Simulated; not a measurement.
# GdCe2O2, PBE: a self-consistent calculation at fixed positions

Program: an electronic-structure code (development build), plane waves with its own PAW datasets. The cell is a known structure type with other elements put in, then strained and with its atoms displaced. It was generated, and needn't be a real material.

## Input

Lengths are in Å, energies in eV and positions fractional. Keys for the starting density, mixing and convergence are left out.

```yaml
crystal:
  lattice:
    - [0.040507, 4.225806, -0.009647]
    - [4.035141, 0.040507, 0.08173]
    - [1.908201, 2.148456, -6.278267]
  atoms:
    - { symbol: Gd, position: [0.020658, 0.987131, 0.98096] }
    - { symbol: Ce, position: [0.309124, 0.339079, 0.320553] }
    - { symbol: Ce, position: [0.699809, 0.682212, 0.709657] }
    - { symbol: O, position: [0.288667, 0.704392, 0.493777] }
    - { symbol: O, position: [0.738435, 0.247134, 0.456518] }
kpoints:
  mp_grid: { grid: [5, 5, 3], shift: [0.0, 0.5, 0.5] }
magnetization:
  spin_polarized: false
scf:
  occupations: { method: fermi_dirac }
  lower_state_search: "off"
hamiltonian:
  pseudopotentials: { kind: paw }
  xc: pbe
basis:
  ecutwfc: 420
```

## Result

- Free energy: -23615.4349 eV per cell, -4723.0870 eV per atom (its zero depends on the PAW datasets)
- Energy extrapolated to zero smearing: -23614.8844 eV per cell
- Valence electrons: 54
- k-points at the start of the run: 38
- Spin: not polarised

Electrons near each atom are the smooth valence density's integral over a sphere (radii in Å: Gd 1.40, Ce 1.40, O 0.95). The spheres may overlap, only waves up to 11 Å⁻¹ are summed, and the values aren't ionic charges.

| Atom | Electrons |
|---|---|
| Gd 1 | 15.94 |
| Ce 2 | 9.56 |
| Ce 3 | 9.39 |
| O 4 | 5.67 |
| O 5 | 5.65 |

Long-wave Fourier components of the smooth valence density, as its integral over the cell times exp(-iG·r), in electrons:

| h k l | d, Å | Re | Im |
|---|---|---|---|
| 0 0 1 | 6.310 | -1.97 | 0.76 |
| 1 0 1 | 4.013 | 5.20 | 1.45 |
| 1 0 0 | 4.000 | 6.55 | -1.43 |
| 0 1 0 | 3.887 | 5.04 | 1.18 |
| 0 1 1 | 3.796 | 3.94 | 4.04 |
| 0 0 2 | 3.155 | 12.1 | 6.93 |
| 1 0 2 | 2.989 | 14.7 | -1.35 |
| 1 0 -1 | 2.973 | 19.6 | -2.13 |
| 0 1 -1 | 2.972 | 21.6 | -0.17 |
| 1 1 1 | 2.946 | 9.72 | -2.74 |
| 1 -1 0 | 2.889 | 10.2 | 0.23 |
| 0 1 2 | 2.853 | 17.9 | 1.59 |
| 1 1 0 | 2.697 | 12.9 | 0.58 |
| 1 -1 1 | 2.660 | 15.4 | -1.38 |

This state isn't known to be the ground state.
